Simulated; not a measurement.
# PdH6Tm2O6, PBE: a self-consistent calculation at fixed positions

Program: an electronic-structure code (development build), plane waves with its own PAW datasets. The cell is a known structure type with other elements put in, then strained and with its atoms displaced. It was generated, and needn't be a real material.

## Input

Lengths are in Å, energies in eV and positions fractional. Keys for the starting density, mixing and convergence are left out.

```yaml
crystal:
  lattice:
    - [3.064231, 1.771224, 3.956635]
    - [-3.008448, 1.798348, 3.901928]
    - [0.051381, -3.585216, 3.936194]
  atoms:
    - { symbol: Pd, position: [0.018762, 0.995225, 0.014098] }
    - { symbol: H, position: [0.225121, 0.370097, 0.808284] }
    - { symbol: H, position: [0.81506, 0.221002, 0.36585] }
    - { symbol: H, position: [0.353553, 0.795439, 0.237931] }
    - { symbol: H, position: [0.779574, 0.639665, 0.184166] }
    - { symbol: H, position: [0.216683, 0.736922, 0.619772] }
    - { symbol: H, position: [0.63043, 0.219055, 0.761633] }
    - { symbol: Tm, position: [0.288857, 0.297434, 0.264115] }
    - { symbol: Tm, position: [0.716381, 0.707747, 0.722361] }
    - { symbol: O, position: [0.297801, 0.180427, 0.763458] }
    - { symbol: O, position: [0.805567, 0.304199, 0.157018] }
    - { symbol: O, position: [0.162499, 0.808635, 0.299573] }
    - { symbol: O, position: [0.690045, 0.831538, 0.197438] }
    - { symbol: O, position: [0.20252, 0.688852, 0.822413] }
    - { symbol: O, position: [0.811672, 0.208643, 0.707903] }
kpoints:
  mp_grid: { grid: [4, 4, 4], shift: [0.0, 0.0, 0.5] }
magnetization:
  spin_polarized: false
scf:
  occupations: { method: fermi_dirac }
  lower_state_search: "off"
hamiltonian:
  pseudopotentials: { kind: paw }
  xc: pbe
basis:
  ecutwfc: 420
```

## Result

- Free energy: -36294.4426 eV per cell, -2419.6295 eV per atom (its zero depends on the PAW datasets)
- Energy extrapolated to zero smearing: -36294.0649 eV per cell
- Valence electrons: 106
- k-points at the start of the run: 32
- Spin: not polarised

Electrons near each atom are the smooth valence density's integral over a sphere (radii in Å: Pd 1.40, H 0.66, Tm 1.40, O 0.95). The spheres may overlap, only waves up to 11 Å⁻¹ are summed, and the values aren't ionic charges.

| Atom | Electrons |
|---|---|
| Pd 1 | 18.79 |
| H 2 | 0.99 |
| H 3 | 0.85 |
| H 4 | 1.16 |
| H 5 | 1.08 |
| H 6 | 0.98 |
| H 7 | 1.29 |
| Tm 8 | 20.90 |
| Tm 9 | 20.89 |
| O 10 | 5.87 |
| O 11 | 5.87 |
| O 12 | 6.03 |
| O 13 | 5.88 |
| O 14 | 5.88 |
| O 15 | 5.93 |

Long-wave Fourier components of the smooth valence density, as its integral over the cell times exp(-iG·r), in electrons:

| h k l | d, Å | Re | Im |
|---|---|---|---|
| 0 0 1 | 4.892 | 14.0 | -0.82 |
| 1 0 0 | 4.834 | 10.5 | -1.51 |
| 0 1 0 | 4.808 | 8.01 | 0.16 |
| 1 0 1 | 3.978 | -10.9 | -2.54 |
| 1 1 0 | 3.965 | -9.04 | 0.17 |
| 1 1 1 | 3.931 | 28.0 | -2.43 |
| 0 1 1 | 3.900 | -10.1 | -2.53 |
| 0 1 -1 | 3.096 | 32.0 | 0.89 |
| 1 0 -1 | 3.072 | 34.3 | -0.05 |
| 1 -1 0 | 3.036 | 33.2 | -1.53 |
| 1 1 -1 | 2.616 | 1.36 | 0.42 |
| 1 -1 1 | 2.598 | 7.14 | -1.80 |
| 2 1 1 | 2.588 | 20.1 | -4.63 |
| 1 1 2 | 2.587 | 23.0 | -0.48 |

This state isn't known to be the ground state.
